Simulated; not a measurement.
# Tl4O8C4, a composed functional: a self-consistent calculation at fixed positions

Program: an electronic-structure code (development build), plane waves with its own PAW datasets. The cell matches entry 4308986 of the Crystallography Open Database, at 0.991 times its volume per atom.

## Input

Lengths are in Å, energies in eV and positions fractional. Keys for the starting density, mixing and convergence are left out.

```yaml
crystal:
  lattice:
    - [6.593077, 0.0, 0.0]
    - [0.0, 5.821837, 0.0]
    - [-1.064027, 0.0, 6.555029]
  atoms:
    - { symbol: Tl, position: [0.18837, 0.05659, 0.32438] }
    - { symbol: Tl, position: [0.81163, 0.55659, 0.17562] }
    - { symbol: Tl, position: [0.81163, 0.94341, 0.67562] }
    - { symbol: Tl, position: [0.18837, 0.44341, 0.82438] }
    - { symbol: O, position: [0.242, 0.931, 0.936] }
    - { symbol: O, position: [0.758, 0.431, 0.564] }
    - { symbol: O, position: [0.758, 0.069, 0.064] }
    - { symbol: O, position: [0.242, 0.569, 0.436] }
    - { symbol: O, position: [0.5128, 0.7424, 0.86] }
    - { symbol: O, position: [0.4872, 0.2424, 0.64] }
    - { symbol: O, position: [0.4872, 0.2576, 0.14] }
    - { symbol: O, position: [0.5128, 0.7576, 0.36] }
    - { symbol: C, position: [0.433, 0.908, 0.946] }
    - { symbol: C, position: [0.567, 0.408, 0.554] }
    - { symbol: C, position: [0.567, 0.092, 0.054] }
    - { symbol: C, position: [0.433, 0.592, 0.446] }
kpoints:
  mp_grid: { grid: [3, 3, 3], shift: [0.5, 0.0, 0.5] }
magnetization:
  spin_polarized: false
scf:
  occupations: { method: cold, width: 0.1763 }
  lower_state_search: "off"
hamiltonian:
  pseudopotentials: { kind: paw }
  xc: { exchange: { pbe: 0.74, rpbe: 0.26 }, correlation: pbesol }
basis:
  ecutwfc: 420
```

## Result

- Free energy: -51416.0776 eV per cell, -3213.5048 eV per atom (its zero depends on the PAW datasets)
- Energy extrapolated to zero smearing: -51416.0776 eV per cell
- Valence electrons: 116
- k-points at the start of the run: 10
- Spin: not polarised

Electrons near each atom are the smooth valence density's integral over a sphere (radii in Å: Tl 1.40, O 0.95, C 1.06). The spheres may overlap, only waves up to 11 Å⁻¹ are summed, and the values aren't ionic charges.

| Atom | Electrons |
|---|---|
| Tl 1 | 11.14 |
| Tl 2 | 11.14 |
| Tl 3 | 11.14 |
| Tl 4 | 11.14 |
| O 5 | 5.93 |
| O 6 | 5.93 |
| O 7 | 5.93 |
| O 8 | 5.93 |
| O 9 | 5.92 |
| O 10 | 5.92 |
| O 11 | 5.92 |
| O 12 | 5.92 |
| C 13 | 5.61 |
| C 14 | 5.61 |
| C 15 | 5.61 |
| C 16 | 5.61 |

Long-wave Fourier components of the smooth valence density, as its integral over the cell times exp(-iG·r), in electrons:

| h k l | d, Å | Re | Im |
|---|---|---|---|
| 1 0 0 | 6.508 | -17.2 | 0.00 |
| 0 1 1 | 4.353 | 10.3 | 0.00 |
| 0 1 -1 | 4.353 | 10.3 | 0.00 |
| 1 1 0 | 4.339 | -2.36 | 0.00 |
| 1 -1 0 | 4.339 | 2.36 | 0.00 |
| 1 1 -1 | 3.810 | 6.48 | 0.00 |
| 1 -1 -1 | 3.810 | 6.48 | 0.00 |
| 1 1 1 | 3.452 | -27.2 | 0.00 |
| 1 -1 1 | 3.452 | -27.2 | 0.00 |
| 0 0 2 | 3.277 | -1.08 | 0.00 |
| 2 0 0 | 3.254 | -15.5 | 0.00 |
| 1 0 -2 | 3.136 | -44.4 | 0.00 |
| 0 2 0 | 2.911 | 17.6 | 0.00 |
| 0 1 2 | 2.856 | -17.6 | 0.00 |

This state isn't known to be the ground state.
